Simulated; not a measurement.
# Ba2Bi, HSE06 with spin-orbit coupling: a self-consistent calculation at fixed positions

Program: an electronic-structure code (development build), plane waves with its own PAW datasets. The cell is a known structure type with other elements put in, at an estimated volume. It was generated, and needn't be a real material.

## Input

Lengths are in Å, energies in eV and positions fractional. Keys for the starting density, mixing and convergence are left out.

```yaml
crystal:
  lattice:
    - [0.0, 4.218823, 0.0]
    - [4.218823, 0.0, 0.0]
    - [2.109411, 2.109411, -7.629038]
  atoms:
    - { symbol: Ba, position: [0.37, 0.37, 0.26] }
    - { symbol: Ba, position: [0.63, 0.63, 0.74] }
    - { symbol: Bi, position: [0.0, 0.0, 0.0] }
kpoints:
  mp_grid: { grid: [3, 3, 1], shift: [0, 0, 0] }
magnetization:
  noncollinear: true
  spin_orbit: true
scf:
  occupations: { method: fermi_dirac }
hamiltonian:
  pseudopotentials: { kind: paw_fr }
  xc: hse06
basis:
  ecutwfc: 420
```

## Result

The hybrid ran on the mesh above. Its free energy and density were then corrected to a 5×5×3 mesh, by adding the change that a PBE run showed between the two meshes.

- Free energy: -24320.4178 eV per cell, -8106.8059 eV per atom (its zero depends on the PAW datasets)
- Valence electrons: 35
- k-points at the start of the run: 4
- Spin: spinor wavefunctions, with every site's spin moment under 0.01 μB

Electrons near each atom are the smooth valence density's integral over a sphere (radii in Å: Ba 1.40, Bi 1.40). The spheres may overlap, only waves up to 11 Å⁻¹ are summed, and the values aren't ionic charges.

| Atom | Electrons |
|---|---|
| Ba 1 | 7.35 |
| Ba 2 | 7.35 |
| Bi 3 | 13.02 |

Long-wave Fourier components of the smooth valence density, as its integral over the cell times exp(-iG·r), in electrons:

| h k l | d, Å | Re | Im |
|---|---|---|---|
| 0 0 1 | 7.629 | 12.6 | 0.00 |
| 0 1 1 | 4.066 | 3.33 | 0.00 |
| 1 0 1 | 4.066 | 3.33 | 0.00 |
| 0 1 0 | 4.066 | 3.33 | 0.00 |
| 1 0 0 | 4.066 | 3.33 | 0.00 |
| 0 0 2 | 3.814 | 0.33 | 0.00 |
| 0 1 2 | 3.247 | 14.6 | 0.00 |
| 1 0 2 | 3.247 | 14.6 | 0.00 |
| 0 1 -1 | 3.247 | 14.6 | 0.00 |
| 1 0 -1 | 3.247 | 14.6 | 0.00 |
| 1 1 1 | 2.983 | 14.7 | 0.00 |
| 1 -1 0 | 2.983 | 14.7 | 0.00 |
| 1 1 2 | 2.778 | 6.72 | 0.00 |
| 1 1 0 | 2.778 | 6.72 | 0.00 |

This state isn't known to be the ground state.
